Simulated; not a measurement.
# F6CaPb, PBE: a self-consistent calculation at fixed positions

Program: an electronic-structure code (development build), plane waves with its own PAW datasets. The cell is strained, with displaced atoms. It was generated, and needn't be a real material.

## Input

Lengths are in Å, energies in eV and positions fractional. Keys for the starting density, mixing and convergence are left out.

```yaml
crystal:
  lattice:
    - [0.01432, 4.258213, 4.236534]
    - [4.276668, 0.001913, 4.248941]
    - [4.29594, 4.289893, -0.01736]
  atoms:
    - { symbol: F, position: [0.758186, 0.269776, 0.217192] }
    - { symbol: F, position: [0.247444, 0.762672, 0.258922] }
    - { symbol: F, position: [0.235807, 0.728922, 0.752461] }
    - { symbol: F, position: [0.728481, 0.257615, 0.770068] }
    - { symbol: F, position: [0.274071, 0.270581, 0.705711] }
    - { symbol: F, position: [0.727351, 0.742954, 0.262705] }
    - { symbol: Ca, position: [0.504322, 0.500107, 0.519531] }
    - { symbol: Pb, position: [0.974871, 0.994569, 0.007055] }
kpoints:
  mp_grid: { grid: [4, 4, 4], shift: [0.0, 0.5, 0.5] }
magnetization:
  spin_polarized: false
scf:
  occupations: { method: fermi_dirac }
  lower_state_search: "off"
hamiltonian:
  pseudopotentials: { kind: paw }
  xc: pbe
basis:
  ecutwfc: 420
```

## Result

- Free energy: -18576.4638 eV per cell, -2322.0580 eV per atom (its zero depends on the PAW datasets)
- Energy extrapolated to zero smearing: -18576.4638 eV per cell
- Valence electrons: 66
- k-points at the start of the run: 32
- Spin: not polarised

Electrons near each atom are the smooth valence density's integral over a sphere (radii in Å: F 0.96, Ca 1.40, Pb 1.40). The spheres may overlap, only waves up to 11 Å⁻¹ are summed, and the values aren't ionic charges.

| Atom | Electrons |
|---|---|
| F 1 | 6.67 |
| F 2 | 6.64 |
| F 3 | 6.69 |
| F 4 | 6.72 |
| F 5 | 6.67 |
| F 6 | 6.72 |
| Ca 7 | 9.26 |
| Pb 8 | 11.86 |

Long-wave Fourier components of the smooth valence density, as its integral over the cell times exp(-iG·r), in electrons:

| h k l | d, Å | Re | Im |
|---|---|---|---|
| 0 0 1 | 4.954 | 2.37 | 0.36 |
| 1 1 1 | 4.927 | 0.34 | 2.41 |
| 0 1 0 | 4.925 | 0.13 | 0.36 |
| 1 0 0 | 4.906 | 0.84 | 1.68 |
| 0 1 1 | 4.279 | 29.0 | -3.46 |
| 1 0 1 | 4.273 | 28.9 | 2.84 |
| 1 1 0 | 4.251 | 29.0 | 2.63 |
| 1 1 2 | 3.035 | 2.08 | 0.38 |
| 0 1 -1 | 3.024 | 2.14 | 1.54 |
| 1 0 -1 | 3.018 | 2.52 | 5.78 |
| 1 2 1 | 3.014 | 2.15 | -2.51 |
| 1 -1 0 | 3.012 | 2.14 | -0.53 |
| 2 1 1 | 3.003 | 1.62 | 2.21 |
| 1 0 2 | 2.587 | 0.80 | 1.71 |

This state isn't known to be the ground state.
